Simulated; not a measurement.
# N6Mn2Ca2, HSE06: a self-consistent calculation at fixed positions

Program: an electronic-structure code (development build), plane waves with its own PAW datasets. The system is an isolated atom, molecule or cluster in a periodic box.

## Input

Lengths are in Å, energies in eV and positions fractional. Keys for the starting density, mixing and convergence are left out.

```yaml
crystal:
  lattice:
    - [14.950187, 0.0, 0.0]
    - [0.0, 16.32946, 0.0]
    - [0.0, 0.0, 15.831266]
  atoms:
    - { symbol: "N", position: [0.509010283, 0.417679074, 0.525936534] }
    - { symbol: Mn, position: [0.451438673, 0.506323512, 0.487521785], spin: 4.5 }
    - { symbol: Mn, position: [0.55297032, 0.576946957, 0.424763746], spin: 4.5 }
    - { symbol: "N", position: [0.402556916, 0.563009187, 0.559558342] }
    - { symbol: "N", position: [0.375323875, 0.480776597, 0.405900707] }
    - { symbol: "N", position: [0.624676125, 0.598224534, 0.504431321] }
    - { symbol: "N", position: [0.601536475, 0.515827768, 0.354435468] }
    - { symbol: Ca, position: [0.421353403, 0.44507495, 0.645564532] }
    - { symbol: "N", position: [0.500436247, 0.65637797, 0.38510449] }
    - { symbol: Ca, position: [0.385931821, 0.34362203, 0.46393486] }
kpoints:
  mp_grid: { grid: [1, 1, 1], shift: [0, 0, 0] }
magnetization:
  spin_polarized: true
scf:
  occupations: { method: gaussian, width: 0.0572 }
hamiltonian:
  pseudopotentials: { kind: paw }
  xc: hse06
basis:
  ecutwfc: 420
```

## Result

- Free energy: -13717.9858 eV per cell, -1371.7986 eV per atom (its zero depends on the PAW datasets)
- Energy extrapolated to zero smearing: -13717.9858 eV per cell
- Valence electrons: 80
- k-points at the start of the run: 1
- Spin: collinear
- Total spin moment of the cell: about 0.0 μB

Electrons near each atom are the smooth valence density's integral over a sphere (radii in Å: N 1.02, Mn 1.40, Ca 1.40). The spheres may overlap, only waves up to 11 Å⁻¹ are summed, and the values aren't ionic charges. The spin moments are the program's own, from other spheres that don't overlap.

| Atom | Electrons | Spin moment, μB |
|---|---|---|
| N 1 | 4.72 | -0.23 |
| Mn 2 | 16.50 | 1.00 |
| Mn 3 | 16.98 | -0.18 |
| N 4 | 4.78 | -0.45 |
| N 5 | 4.57 | -0.83 |
| N 6 | 4.56 | 0.78 |
| N 7 | 4.61 | -0.50 |
| Ca 8 | 8.47 | 0.04 |
| N 9 | 4.65 | -0.10 |
| Ca 10 | 8.40 | 0.04 |

Long-wave Fourier components of the smooth valence density, as its integral over the cell times exp(-iG·r), in electrons:

| h k l | d, Å | Re | Im |
|---|---|---|---|
| 0 1 0 | 16.329 | -67.9 | 3.18 |
| 0 0 1 | 15.831 | -68.6 | -9.99 |
| 1 0 0 | 14.950 | -68.5 | -9.56 |
| 0 1 1 | 11.366 | 64.5 | 5.00 |
| 0 1 -1 | 11.366 | 51.7 | -10.1 |
| 1 1 0 | 11.027 | 48.5 | 3.62 |
| 1 -1 0 | 11.027 | 68.2 | 11.4 |
| 1 0 1 | 10.870 | 64.1 | 17.1 |
| 1 0 -1 | 10.870 | 53.6 | -0.14 |
| 1 1 1 | 9.048 | -52.9 | -8.25 |
| 1 1 -1 | 9.048 | -30.0 | 1.22 |
| 1 -1 1 | 9.048 | -57.5 | -17.7 |
| 1 -1 -1 | 9.048 | -60.0 | -1.75 |
| 0 2 0 | 8.165 | 40.5 | -7.15 |

A later search on this cell and these settings reached a state 27 meV per atom lower, so the state above isn't the ground state.
